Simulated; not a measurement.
# PdCoO2, r2SCAN: a self-consistent calculation at fixed positions

Program: an electronic-structure code (development build), plane waves with its own PAW datasets. The cell is strained, with displaced atoms. It was generated, and needn't be a real material.

## Input

Lengths are in Å, energies in eV and positions fractional. Keys for the starting density, mixing and convergence are left out.

```yaml
crystal:
  lattice:
    - [1.46925, 2.422478, -0.048666]
    - [-1.390585, 2.377061, 0.011178]
    - [-0.151589, -1.645188, 6.025909]
  atoms:
    - { symbol: Pd, position: [0.006505, 0.079173, 0.008821], spin: 1.0 }
    - { symbol: Co, position: [0.474757, 0.500813, 0.488366], spin: 3.0 }
    - { symbol: O, position: [0.07358, 0.113985, 0.328034], spin: 0.0 }
    - { symbol: O, position: [0.915289, 0.921034, 0.67808], spin: 0.0 }
kpoints:
  mp_grid: { grid: [7, 7, 3], shift: [0.5, 0.0, 0.5] }
magnetization:
  spin_polarized: true
scf:
  occupations: { method: fermi_dirac, width: 0.0978 }
hamiltonian:
  pseudopotentials: { kind: paw }
  xc: r2scan
basis:
  ecutwfc: 500
```

## Result

- Free energy: -13253.0773 eV per cell, -3313.2693 eV per atom (its zero depends on the PAW datasets)
- Energy extrapolated to zero smearing: -13253.0716 eV per cell
- Valence electrons: 47
- k-points at the start of the run: 74
- Spin: collinear, with every site's spin moment under 0.01 μB

Electrons near each atom are the smooth valence density's integral over a sphere (radii in Å: Pd 1.40, Co 1.39, O 0.95). The spheres may overlap, only waves up to 11 Å⁻¹ are summed, and the values aren't ionic charges.

| Atom | Electrons |
|---|---|
| Pd 1 | 17.52 |
| Co 2 | 17.70 |
| O 3 | 5.81 |
| O 4 | 5.72 |

Long-wave Fourier components of the smooth valence density, as its integral over the cell times exp(-iG·r), in electrons:

| h k l | d, Å | Re | Im |
|---|---|---|---|
| 0 0 1 | 6.009 | -4.57 | -1.89 |
| 0 0 2 | 3.005 | 18.8 | 0.69 |
| 1 0 0 | 2.452 | 5.18 | -1.93 |
| 1 0 -1 | 2.427 | 20.7 | 1.10 |
| 0 1 0 | 2.408 | 3.31 | -5.10 |
| 1 1 -1 | 2.382 | 1.66 | -5.40 |
| 0 1 -1 | 2.322 | 19.8 | -4.76 |
| 1 1 0 | 2.310 | 21.4 | -3.19 |
| 0 1 1 | 2.158 | 11.4 | -2.87 |
| 1 0 1 | 2.140 | 12.5 | 1.46 |
| 1 1 -2 | 2.130 | 11.0 | -3.04 |
| 1 0 -2 | 2.092 | -7.76 | 0.02 |
| 0 0 3 | 2.003 | 4.13 | -3.74 |
| 0 1 -2 | 1.984 | -8.16 | -0.94 |

This state isn't known to be the ground state.
